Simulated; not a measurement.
# GeMg2, a composed functional: a self-consistent calculation at fixed positions

Program: an electronic-structure code (development build), plane waves with its own PAW datasets. The cell is strained, with displaced atoms. It was generated, and needn't be a real material.

## Input

Lengths are in Å, energies in eV and positions fractional. Keys for the starting density, mixing and convergence are left out.

```yaml
crystal:
  lattice:
    - [-0.040043, 3.159095, 3.14429]
    - [3.341435, -0.169651, 3.273899]
    - [3.248106, 3.195375, -0.076323]
  atoms:
    - { symbol: Ge, position: [0.00724, 0.011462, 0.990927] }
    - { symbol: Mg, position: [0.225325, 0.271502, 0.29125] }
    - { symbol: Mg, position: [0.744259, 0.766292, 0.738829] }
kpoints:
  mp_grid: { grid: [5, 5, 5], shift: [0.5, 0.5, 0.5] }
magnetization:
  spin_polarized: false
scf:
  occupations: { method: fermi_dirac }
  lower_state_search: "off"
hamiltonian:
  pseudopotentials: { kind: paw }
  xc: { exchange: r2scan, correlation: pbe }
basis:
  ecutwfc: 500
```

## Result

- Free energy: -8156.1883 eV per cell, -2718.7294 eV per atom (its zero depends on the PAW datasets)
- Energy extrapolated to zero smearing: -8156.1874 eV per cell
- Valence electrons: 34
- k-points at the start of the run: 63
- Spin: not polarised

Electrons near each atom are the smooth valence density's integral over a sphere (radii in Å: Ge 1.40, Mg 1.40). The spheres may overlap, only waves up to 11 Å⁻¹ are summed, and the values aren't ionic charges.

| Atom | Electrons |
|---|---|
| Ge 1 | 13.05 |
| Mg 2 | 8.81 |
| Mg 3 | 8.82 |

Long-wave Fourier components of the smooth valence density, as its integral over the cell times exp(-iG·r), in electrons:

| h k l | d, Å | Re | Im |
|---|---|---|---|
| 0 1 0 | 3.932 | 11.0 | -0.78 |
| 0 0 1 | 3.788 | 8.51 | 0.89 |
| 1 0 0 | 3.728 | 11.9 | -0.42 |
| 1 1 1 | 3.668 | 12.7 | -0.87 |
| 0 1 1 | 3.312 | -3.80 | 2.92 |
| 1 0 1 | 3.255 | -4.29 | 0.10 |
| 1 1 0 | 3.242 | -4.43 | -0.87 |
| 0 1 -1 | 2.373 | 20.6 | -1.36 |
| 1 -1 0 | 2.369 | 20.5 | 2.91 |
| 1 2 1 | 2.334 | 20.1 | -3.99 |
| 1 0 -1 | 2.301 | 19.9 | 1.48 |
| 1 1 2 | 2.277 | 19.6 | -2.53 |
| 2 1 1 | 2.228 | 20.0 | -1.10 |
| 0 2 1 | 2.033 | 9.38 | -1.34 |

This state isn't known to be the ground state.
